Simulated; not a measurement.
# KYbSe2, PBE +U with spin-orbit coupling: a self-consistent calculation at fixed positions

Program: an electronic-structure code (development build), plane waves with its own PAW datasets. The cell matches entry 8100307 of the Crystallography Open Database, at 1.031 times its volume per atom.

## Input

Lengths are in Å, energies in eV and positions fractional. Keys for the starting density, mixing and convergence are left out.

```yaml
crystal:
  lattice:
    - [2.076409, -3.596446, 0.0]
    - [-2.076409, 1.198812, 7.642631]
    - [-2.076409, -3.596446, 0.0]
  atoms:
    - { symbol: K, position: [0.0, 0.5, 0.5] }
    - { symbol: Yb, position: [0.0, 0.0, 0.0], spin: 1, spin_axis: [-0.5, -0.86603, 0.0] }
    - { symbol: Se, position: [0.5306, 0.7959, 0.7347] }
    - { symbol: Se, position: [0.4694, 0.2041, 0.2653] }
kpoints:
  mp_grid: { grid: [5, 3, 5], shift: [0.5, 0.5, 0.0] }
magnetization:
  noncollinear: true
  spin_orbit: true
scf:
  occupations: { method: fermi_dirac }
hamiltonian:
  pseudopotentials: { kind: paw_fr }
  xc: pbe
  hubbard:
    sites: [{ species: Yb, l: f, u_eff: 5.63 }]
    projectors: all-electron-ortho-atomic
basis:
  ecutwfc: 420
```

## Result

- Free energy: -26292.8424 eV per cell, -6573.2106 eV per atom (its zero depends on the PAW datasets)
- Energy extrapolated to zero smearing: -26292.8193 eV per cell
- Valence electrons: 65
- k-points at the start of the run: 38
- Spin: spinor wavefunctions
- Total spin moment of the cell: about (0.0, 0.0, -0.1) μB

Electrons near each atom are the smooth valence density's integral over a sphere (radii in Å: K 1.40, Yb 1.40, Se 1.40). The spheres may overlap, only waves up to 11 Å⁻¹ are summed, and the values aren't ionic charges. The spin moments are the program's own, under a smooth weight round each atom that overlaps its neighbours', so an atom can show some of a neighbour's spin and they needn't add up to the total.

| Atom | Electrons | Spin moment (x, y, z), μB |
|---|---|---|
| K 1 | 7.86 | 0.00, 0.00, 0.00 |
| Yb 2 | 21.82 | 0.00, 0.00, -0.03 |
| Se 3 | 15.10 | 0.00, 0.00, -0.01 |
| Se 4 | 15.10 | 0.00, 0.00, -0.01 |

Eigenvalues of the Hubbard occupation matrices (spin and orbital together):

- Yb 2 4f: 0.14 1.00 1.00 1.00 1.00 1.00 1.00 1.00 1.00 1.00 1.00 1.00 1.00 1.00

Long-wave Fourier components of the smooth valence density, as its integral over the cell times exp(-iG·r), in electrons:

| h k l | d, Å | Re | Im |
|---|---|---|---|
| 0 1 0 | 7.643 | 22.8 | 0.00 |
| 0 2 0 | 3.821 | 3.33 | 0.00 |
| 1 0 1 | 3.553 | 9.62 | 0.00 |
| 0 0 1 | 3.553 | 9.62 | 0.00 |
| 1 -1 0 | 3.553 | 9.62 | 0.00 |
| 0 1 1 | 3.432 | -0.22 | 0.00 |
| 1 0 0 | 3.432 | -0.21 | 0.00 |
| 1 -1 1 | 3.432 | -0.22 | 0.00 |
| 1 1 1 | 3.046 | 42.0 | 0.00 |
| 1 -2 0 | 3.046 | 42.0 | 0.00 |
| 0 1 -1 | 3.046 | 42.0 | 0.00 |
| 0 2 1 | 2.830 | 1.17 | 0.00 |
| 1 1 0 | 2.830 | 1.18 | 0.00 |
| 1 -2 1 | 2.830 | 1.17 | 0.00 |

This state isn't known to be the ground state.
